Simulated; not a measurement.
# GaHGe3CaAg2Sr, PBE: a self-consistent calculation at fixed positions

Program: an electronic-structure code (development build), plane waves with its own PAW datasets. The cell is a stack of two films. It was generated, and needn't be a real material.

## Input

Lengths are in Å, energies in eV and positions fractional. Keys for the starting density, mixing and convergence are left out.

```yaml
crystal:
  lattice:
    - [4.234892, 0.006527, 0.073372]
    - [2.126445, 5.721633, 0.003963]
    - [0.135513, -0.043829, 7.688466]
  atoms:
    - { symbol: Ga, position: [0.087828, 0.156913, 0.094172] }
    - { symbol: H, position: [0.885513, 0.412272, 0.244544] }
    - { symbol: Ge, position: [0.606421, 0.002793, 0.184216] }
    - { symbol: Ca, position: [0.280077, 0.593587, 0.158582] }
    - { symbol: Ge, position: [0.005327, 0.097833, 0.53731] }
    - { symbol: Ge, position: [0.249386, 0.665204, 0.690539] }
    - { symbol: Ag, position: [0.838819, 0.490499, 0.765379] }
    - { symbol: Ag, position: [0.44256, 0.308494, 0.494086] }
    - { symbol: Sr, position: [0.554538, 0.04311, 0.857767] }
kpoints:
  mp_grid: { grid: [5, 3, 3], shift: [0.5, 0.5, 0.0] }
magnetization:
  spin_polarized: false
scf:
  occupations: { method: fermi_dirac, width: 0.1316 }
  lower_state_search: "off"
hamiltonian:
  pseudopotentials: { kind: paw }
  xc: pbe
basis:
  ecutwfc: 420
```

## Result

- Free energy: -37224.4128 eV per cell, -4136.0459 eV per atom (its zero depends on the PAW datasets)
- Energy extrapolated to zero smearing: -37224.3205 eV per cell
- Valence electrons: 114
- k-points at the start of the run: 23
- Spin: not polarised

Electrons near each atom are the smooth valence density's integral over a sphere (radii in Å: Ga 1.40, H 0.66, Ge 1.40, Ca 1.40, Ag 1.40, Sr 1.40). The spheres may overlap, only waves up to 11 Å⁻¹ are summed, and the values aren't ionic charges.

| Atom | Electrons |
|---|---|
| Ga 1 | 12.38 |
| H 2 | 0.62 |
| Ge 3 | 13.19 |
| Ca 4 | 8.40 |
| Ge 5 | 12.91 |
| Ge 6 | 13.09 |
| Ag 7 | 18.23 |
| Ag 8 | 18.27 |
| Sr 9 | 8.33 |

Long-wave Fourier components of the smooth valence density, as its integral over the cell times exp(-iG·r), in electrons:

| h k l | d, Å | Re | Im |
|---|---|---|---|
| 0 0 1 | 7.685 | -7.87 | 11.8 |
| 0 1 0 | 5.718 | -0.27 | -21.0 |
| 0 1 -1 | 4.613 | 15.8 | 32.7 |
| 0 1 1 | 4.562 | -0.79 | -11.0 |
| 1 1 0 | 3.974 | 2.46 | 5.01 |
| 1 0 0 | 3.965 | -1.24 | -6.61 |
| 0 0 2 | 3.842 | -6.37 | -26.3 |
| 1 0 1 | 3.578 | -1.79 | 16.1 |
| 1 1 1 | 3.572 | -5.27 | -8.03 |
| 1 1 -1 | 3.489 | -25.9 | -16.1 |
| 1 0 -1 | 3.472 | 8.34 | -3.26 |
| 0 1 -2 | 3.206 | 14.9 | -20.4 |
| 0 1 2 | 3.172 | 17.1 | -32.5 |
| 0 2 0 | 2.859 | 13.6 | -22.6 |

This state isn't known to be the ground state.
